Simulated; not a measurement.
# Be18O18, r2SCAN +U: a self-consistent calculation at fixed positions

Program: an electronic-structure code (development build), plane waves with its own PAW datasets. The cell is a crystal's, with a point defect. It was generated, and needn't be a real material.

## Input

Lengths are in Å, energies in eV and positions fractional. Keys for the starting density, mixing and convergence are left out.

```yaml
crystal:
  lattice:
    - [8.13055934, 0.0, 0.0]
    - [-4.06527967, 7.04127094, 0.0]
    - [0.0, 0.0, 4.37695111]
  atoms:
    - { symbol: Be, position: [0.111111111, 0.888888889, 0.0] }
    - { symbol: Be, position: [0.111111111, 0.222222222, 0.0] }
    - { symbol: Be, position: [0.127583661, 0.563791831, 0.008969303] }
    - { symbol: Be, position: [0.444444444, 0.888888889, 0.0] }
    - { symbol: Be, position: [0.444444444, 0.222222222, 0.0] }
    - { symbol: Be, position: [0.444444444, 0.555555556, 0.0] }
    - { symbol: Be, position: [0.777777778, 0.888888889, 0.0] }
    - { symbol: Be, position: [0.769541503, 0.205749672, 0.008969303] }
    - { symbol: Be, position: [0.769541503, 0.563791831, 0.008969303] }
    - { symbol: Be, position: [0.222222222, 0.777777778, 0.5] }
    - { symbol: Be, position: [0.222222222, 0.111111111, 0.5] }
    - { symbol: Be, position: [0.222222222, 0.444444444, 0.5] }
    - { symbol: Be, position: [0.555555556, 0.777777778, 0.5] }
    - { symbol: Be, position: [0.555555556, 0.111111111, 0.5] }
    - { symbol: Be, position: [0.555555556, 0.444444444, 0.5] }
    - { symbol: Be, position: [0.888888889, 0.777777778, 0.5] }
    - { symbol: Be, position: [0.888888889, 0.111111111, 0.5] }
    - { symbol: Be, position: [0.888888889, 0.444444444, 0.472023581] }
    - { symbol: O, position: [0.111111111, 0.888888889, 0.379] }
    - { symbol: O, position: [0.111111111, 0.222222222, 0.379] }
    - { symbol: O, position: [0.111111111, 0.555555556, 0.379] }
    - { symbol: O, position: [0.444444444, 0.888888889, 0.379] }
    - { symbol: O, position: [0.444444444, 0.222222222, 0.379] }
    - { symbol: O, position: [0.444444444, 0.555555556, 0.379] }
    - { symbol: O, position: [0.777777778, 0.888888889, 0.379] }
    - { symbol: O, position: [0.777777778, 0.222222222, 0.379] }
    - { symbol: O, position: [0.777777778, 0.555555556, 0.379] }
    - { symbol: O, position: [0.222222222, 0.777777778, 0.879] }
    - { symbol: O, position: [0.222222222, 0.111111111, 0.879] }
    - { symbol: O, position: [0.222222222, 0.444444444, 0.879] }
    - { symbol: O, position: [0.555555556, 0.777777778, 0.879] }
    - { symbol: O, position: [0.555555556, 0.111111111, 0.879] }
    - { symbol: O, position: [0.555555556, 0.444444444, 0.879] }
    - { symbol: O, position: [0.888888889, 0.777777778, 0.879] }
    - { symbol: O, position: [0.888888889, 0.111111111, 0.879] }
    - { symbol: O, position: [0.888888889, 0.444444444, 0.879], spin: 1.0 }
kpoints:
  mp_grid: { grid: [3, 3, 4], shift: [0.0, 0.0, 0.0] }
magnetization:
  spin_polarized: true
scf:
  occupations: { method: fermi_dirac }
hamiltonian:
  pseudopotentials: { kind: paw }
  xc: r2scan
  hubbard:
    projectors: all-electron-ortho-atomic
    sites: [{ species: O, l: p, u_eff: 7.61 }]
basis:
  ecutwfc: 500
total_charge: 1
```

## Result

- Free energy: -11953.7816 eV per cell, -332.0495 eV per atom (its zero depends on the PAW datasets)
- Energy extrapolated to zero smearing: -11953.7816 eV per cell
- Valence electrons: 143
- k-points at the start of the run: 19 (the crystal's symmetry wasn't imposed)
- Spin: collinear
- Total spin moment of the cell: about 1.0 μB

Electrons near each atom are the smooth valence density's integral over a sphere (radii in Å: Be 1.31, O 0.95). The spheres may overlap, only waves up to 11 Å⁻¹ are summed, and the values aren't ionic charges. The spin moments are the program's own, from other spheres that don't overlap.

| Atom | Electrons | Spin moment, μB |
|---|---|---|
| Be 1 | 4.28 | 0.00 |
| Be 2 | 4.29 | 0.00 |
| Be 3 | 4.25 | 0.01 |
| Be 4 | 4.29 | 0.00 |
| Be 5 | 4.29 | 0.00 |
| Be 6 | 4.28 | 0.00 |
| Be 7 | 4.29 | 0.00 |
| Be 8 | 4.34 | 0.00 |
| Be 9 | 4.25 | 0.01 |
| Be 10 | 4.29 | 0.00 |
| Be 11 | 4.28 | 0.00 |
| Be 12 | 4.29 | 0.00 |
| Be 13 | 4.29 | 0.00 |
| Be 14 | 4.29 | 0.00 |
| Be 15 | 4.29 | 0.00 |
| Be 16 | 4.29 | 0.00 |
| Be 17 | 4.29 | 0.00 |
| Be 18 | 4.31 | 0.00 |
| O 19 | 6.03 | 0.00 |
| O 20 | 6.03 | 0.00 |
| O 21 | 6.05 | 0.01 |
| O 22 | 6.03 | 0.00 |
| O 23 | 6.03 | 0.00 |
| O 24 | 6.03 | 0.00 |
| O 25 | 6.03 | 0.00 |
| O 26 | 6.05 | 0.00 |
| O 27 | 6.05 | 0.01 |
| O 28 | 6.04 | 0.00 |
| O 29 | 6.03 | 0.00 |
| O 30 | 6.03 | 0.02 |
| O 31 | 6.03 | 0.00 |
| O 32 | 6.04 | 0.00 |
| O 33 | 6.03 | 0.02 |
| O 34 | 6.04 | 0.00 |
| O 35 | 6.04 | 0.00 |
| O 36 | 5.61 | 0.71 |

Long-wave Fourier components of the smooth valence density, as its integral over the cell times exp(-iG·r), in electrons:

| h k l | d, Å | Re | Im |
|---|---|---|---|
| 0 1 0 | 7.041 | 0.54 | 0.26 |
| 1 0 0 | 7.041 | -0.46 | -0.28 |
| 1 -1 0 | 7.041 | 0.48 | 0.26 |
| 0 0 1 | 4.377 | -0.31 | -0.61 |
| 1 1 0 | 4.065 | 0.28 | 0.46 |
| 1 -2 0 | 4.065 | -0.54 | -0.01 |
| 2 -1 0 | 4.065 | 0.22 | 0.38 |
| 0 1 1 | 3.717 | 0.21 | 0.61 |
| 0 1 -1 | 3.717 | 0.52 | -0.24 |
| 1 0 1 | 3.717 | -0.04 | -0.50 |
| 1 0 -1 | 3.717 | -0.57 | 0.12 |
| 1 -1 1 | 3.717 | 0.18 | 0.56 |
| 1 -1 -1 | 3.717 | 0.46 | -0.21 |
| 0 2 0 | 3.521 | -0.45 | -0.45 |

This state isn't known to be the ground state.
